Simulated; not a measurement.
# Se, a composed functional: a self-consistent calculation at fixed positions

Program: an electronic-structure code (development build), plane waves with its own PAW datasets. The system is an isolated atom, molecule or cluster in a periodic box.

## Input

Lengths are in Å, energies in eV and positions fractional. Keys for the starting density, mixing and convergence are left out.

```yaml
crystal:
  lattice:
    - [9.422596, 0.0, 0.0]
    - [0.0, 9.477767, 0.0]
    - [0.0, 0.0, 9.971231]
  atoms:
    - { symbol: Se, position: [0.5, 0.5, 0.5], spin: 2.0 }
kpoints:
  mp_grid: { grid: [1, 1, 1], shift: [0.0, 0.0, 0.0] }
magnetization:
  spin_polarized: true
scf:
  occupations: { method: fermi_dirac, width: 0.0424 }
hamiltonian:
  pseudopotentials: { kind: paw }
  xc: { exchange: r2scan, correlation: pbe }
basis:
  ecutwfc: 500
```

## Result

- Free energy: -5475.0593 eV per cell, -5475.0593 eV per atom (its zero depends on the PAW datasets)
- Energy extrapolated to zero smearing: -5475.0593 eV per cell
- Valence electrons: 16
- k-points at the start of the run: 1 (the crystal's symmetry wasn't imposed)
- Spin: collinear
- Total spin moment of the cell: about 2.0 μB

Electrons near each atom are the smooth valence density's integral over a sphere (radii in Å: Se 1.40). The spheres may overlap, only waves up to 11 Å⁻¹ are summed, and the values aren't ionic charges. The spin moments are the program's own, from other spheres that don't overlap.

| Atom | Electrons | Spin moment, μB |
|---|---|---|
| Se 1 | 14.50 | 2.00 |

Long-wave Fourier components of the smooth valence density, as its integral over the cell times exp(-iG·r), in electrons:

| h k l | d, Å | Re | Im |
|---|---|---|---|
| 0 0 1 | 9.971 | -15.3 | 0.00 |
| 0 1 0 | 9.478 | -15.2 | 0.00 |
| 1 0 0 | 9.423 | -15.2 | 0.00 |
| 0 1 1 | 6.870 | 14.7 | 0.00 |
| 0 1 -1 | 6.870 | 14.5 | 0.00 |
| 1 0 1 | 6.848 | 14.7 | 0.00 |
| 1 0 -1 | 6.848 | 14.6 | 0.00 |
| 1 1 0 | 6.682 | 14.5 | 0.00 |
| 1 -1 0 | 6.682 | 14.6 | 0.00 |
| 1 1 1 | 5.551 | -14.1 | 0.00 |
| 1 1 -1 | 5.551 | -13.8 | 0.00 |
| 1 -1 1 | 5.551 | -14.1 | 0.00 |
| 1 -1 -1 | 5.551 | -14.1 | 0.00 |
| 0 0 2 | 4.986 | 13.6 | 0.00 |

This state isn't known to be the ground state.
